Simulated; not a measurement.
# H2Li2Si, PBE: a self-consistent calculation at fixed positions

Program: an electronic-structure code (development build), plane waves with its own PAW datasets. The cell is a crystal's, with a point defect. It was generated, and needn't be a real material.

## Input

Lengths are in Å, energies in eV and positions fractional. Keys for the starting density, mixing and convergence are left out.

```yaml
crystal:
  lattice:
    - [1.57175, 2.772235, 0.060762]
    - [-1.638496, 2.810771, 0.00539]
    - [0.090842, 0.062659, 5.141428]
  atoms:
    - { symbol: H, position: [0.347353, 0.36539, 0.588367] }
    - { symbol: Li, position: [0.687437, 0.670326, 0.388376] }
    - { symbol: Li, position: [0.305388, 0.30075, 0.234379] }
    - { symbol: H, position: [0.704788, 0.656323, 0.791793] }
    - { symbol: Si, position: [0.991688, 0.024104, 0.998213] }
kpoints:
  mp_grid: { grid: [6, 6, 4], shift: [0.0, 0.0, 0.0] }
magnetization:
  spin_polarized: false
scf:
  occupations: { method: tetrahedron }
hamiltonian:
  pseudopotentials: { kind: paw }
  xc: pbe
basis:
  ecutwfc: 420
```

## Result

- Free energy: -1073.0985 eV per cell, -214.6197 eV per atom (its zero depends on the PAW datasets)
- Valence electrons: 12
- k-points at the start of the run: 76
- Spin: not polarised

Electrons near each atom are the smooth valence density's integral over a sphere (radii in Å: H 0.66, Li 1.40, Si 1.40). The spheres may overlap, only waves up to 11 Å⁻¹ are summed, and the values aren't ionic charges.

| Atom | Electrons |
|---|---|
| H 1 | 0.60 |
| Li 2 | 3.06 |
| Li 3 | 3.78 |
| H 4 | 0.54 |
| Si 5 | 3.16 |

Long-wave Fourier components of the smooth valence density, as its integral over the cell times exp(-iG·r), in electrons:

| h k l | d, Å | Re | Im |
|---|---|---|---|
| 0 0 1 | 5.138 | 0.40 | -2.68 |
| 0 1 0 | 2.811 | -1.40 | -0.36 |
| 1 1 0 | 2.790 | -2.25 | -0.12 |
| 1 0 0 | 2.752 | -1.07 | 0.00 |
| 0 0 2 | 2.569 | -0.97 | 0.93 |
| 0 1 -1 | 2.486 | 2.15 | -1.35 |
| 1 1 1 | 2.478 | 1.41 | 1.89 |
| 1 0 1 | 2.470 | 0.33 | -0.09 |
| 0 1 1 | 2.447 | 0.41 | -0.30 |
| 1 1 -1 | 2.427 | 0.76 | -1.12 |
| 1 0 -1 | 2.384 | 1.82 | -1.32 |
| 1 0 2 | 1.919 | -1.76 | 0.67 |
| 0 1 -2 | 1.914 | 2.23 | 1.68 |
| 1 1 2 | 1.914 | 2.74 | -1.38 |

This state isn't known to be the ground state.
